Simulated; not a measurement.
# Ni2TbP2, PBE: a self-consistent calculation at fixed positions

Program: an electronic-structure code (development build), plane waves with its own PAW datasets. The cell is a known structure type with other elements put in, then strained and with its atoms displaced. It was generated, and needn't be a real material.

## Input

Lengths are in Å, energies in eV and positions fractional. Keys for the starting density, mixing and convergence are left out.

```yaml
crystal:
  lattice:
    - [-0.046006, 3.935547, -0.019065]
    - [4.019419, -0.046006, -0.039484]
    - [2.034291, 1.967747, -4.855811]
  atoms:
    - { symbol: Ni, position: [0.758201, 0.251056, 0.499417] }
    - { symbol: Ni, position: [0.243044, 0.752623, 0.500736] }
    - { symbol: Tb, position: [0.000819, 0.002665, 0.004267] }
    - { symbol: P, position: [0.371261, 0.380359, 0.256261] }
    - { symbol: P, position: [0.616886, 0.635098, 0.738347] }
kpoints:
  mp_grid: { grid: [5, 5, 4], shift: [0.0, 0.5, 0.0] }
magnetization:
  spin_polarized: false
scf:
  occupations: { method: fermi_dirac }
  lower_state_search: "off"
hamiltonian:
  pseudopotentials: { kind: paw }
  xc: pbe
basis:
  ecutwfc: 420
```

## Result

- Free energy: -23134.4897 eV per cell, -4626.8979 eV per atom (its zero depends on the PAW datasets)
- Energy extrapolated to zero smearing: -23134.0662 eV per cell
- Valence electrons: 65
- k-points at the start of the run: 51
- Spin: not polarised

Electrons near each atom are the smooth valence density's integral over a sphere (radii in Å: Ni 1.38, Tb 1.40, P 1.39). The spheres may overlap, only waves up to 11 Å⁻¹ are summed, and the values aren't ionic charges.

| Atom | Electrons |
|---|---|
| Ni 1 | 17.98 |
| Ni 2 | 17.98 |
| Tb 3 | 16.91 |
| P 4 | 4.82 |
| P 5 | 4.84 |

Long-wave Fourier components of the smooth valence density, as the integral over the cell of the density times exp(-iG·r), in electrons:

| h k l | d, Å | Re | Im |
|---|---|---|---|
| 0 0 1 | 4.826 | -17.2 | -0.40 |
| 0 1 1 | 3.736 | 9.71 | -0.47 |
| 0 1 0 | 3.683 | 9.99 | -0.05 |
| 1 0 1 | 3.656 | 8.75 | -0.60 |
| 1 0 0 | 3.631 | 11.1 | -0.21 |
| 1 -1 0 | 2.845 | -12.3 | 0.21 |
| 1 1 1 | 2.779 | -12.4 | -0.09 |
| 0 1 2 | 2.536 | 12.1 | -0.74 |
| 1 0 2 | 2.503 | 12.6 | -0.47 |
| 0 1 -1 | 2.487 | 11.4 | -0.01 |
| 1 0 -1 | 2.478 | 10.1 | 0.25 |
| 1 -1 -1 | 2.458 | 34.1 | 0.56 |
| 1 -1 1 | 2.443 | 33.8 | 0.00 |
| 1 1 2 | 2.430 | 33.6 | -1.13 |

This state isn't known to be the ground state. Spin polarisation was switched off, and a magnetic state may lie much lower.
